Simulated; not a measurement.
# LiO2Ga, a composed functional: a self-consistent calculation at fixed positions

Program: an electronic-structure code (development build), plane waves with its own PAW datasets. The cell is a crystal's, with a point defect. It was generated, and needn't be a real material.

## Input

Lengths are in Å, energies in eV and positions fractional. Keys for the starting density, mixing and convergence are left out.

```yaml
crystal:
  lattice:
    - [2.956461, 0.00131, 0.036339]
    - [-1.477096, 2.632017, 0.045336]
    - [-1.417665, 0.998359, 4.822292]
  atoms:
    - { symbol: Li, position: [0.294198, 0.746655, 0.744207] }
    - { symbol: O, position: [0.726015, 0.235014, 0.307462] }
    - { symbol: Ga, position: [0.496659, 0.495732, 0.506496] }
    - { symbol: O, position: [0.016588, 0.988975, 0.005504] }
kpoints:
  mp_grid: { grid: [4, 4, 2], shift: [0, 0, 0] }
magnetization:
  spin_polarized: false
scf:
  occupations: { method: cold, width: 0.0149 }
hamiltonian:
  pseudopotentials: { kind: paw }
  xc: { exchange: pbe, correlation: pbe, exx: { coeff: 0.356 } }
basis:
  ecutwfc: 420
```

## Result

The hybrid ran on the mesh above. Its free energy and density were then corrected to a 7×7×4 mesh, by adding the change that a PBE run showed between the two meshes.

- Free energy: -5115.7831 eV per cell, -1278.9458 eV per atom (its zero depends on the PAW datasets)
- Valence electrons: 28
- k-points at the start of the run: 20
- Spin: not polarised

Electrons near each atom are the smooth valence density's integral over a sphere (radii in Å: Li 1.40, O 0.95, Ga 1.40). The spheres may overlap, only waves up to 11 Å⁻¹ are summed, and the values aren't ionic charges.

| Atom | Electrons |
|---|---|
| Li 1 | 3.95 |
| O 2 | 5.62 |
| Ga 3 | 12.57 |
| O 4 | 5.40 |

Long-wave Fourier components of the smooth valence density, as its integral over the cell times exp(-iG·r), in electrons:

| h k l | d, Å | Re | Im |
|---|---|---|---|
| 0 0 1 | 4.814 | -7.28 | -2.32 |
| 0 1 0 | 2.566 | -3.98 | -2.25 |
| 1 0 0 | 2.557 | -5.39 | 1.68 |
| 1 -1 -1 | 2.538 | -2.22 | -2.85 |
| 0 1 1 | 2.511 | 6.55 | 0.99 |
| 1 -1 0 | 2.425 | 6.27 | -0.34 |
| 0 0 2 | 2.407 | 7.28 | 1.50 |
| 1 0 -1 | 2.393 | 6.82 | -1.09 |
| 1 0 1 | 2.144 | 15.2 | -1.71 |
| 1 -1 -2 | 2.100 | 13.9 | 1.98 |
| 0 1 -1 | 2.078 | 14.6 | 2.25 |
| 0 1 2 | 1.994 | -2.20 | 1.32 |
| 1 -1 1 | 1.920 | -3.64 | 1.05 |
| 1 0 -2 | 1.881 | -1.30 | -1.15 |

This state isn't known to be the ground state.
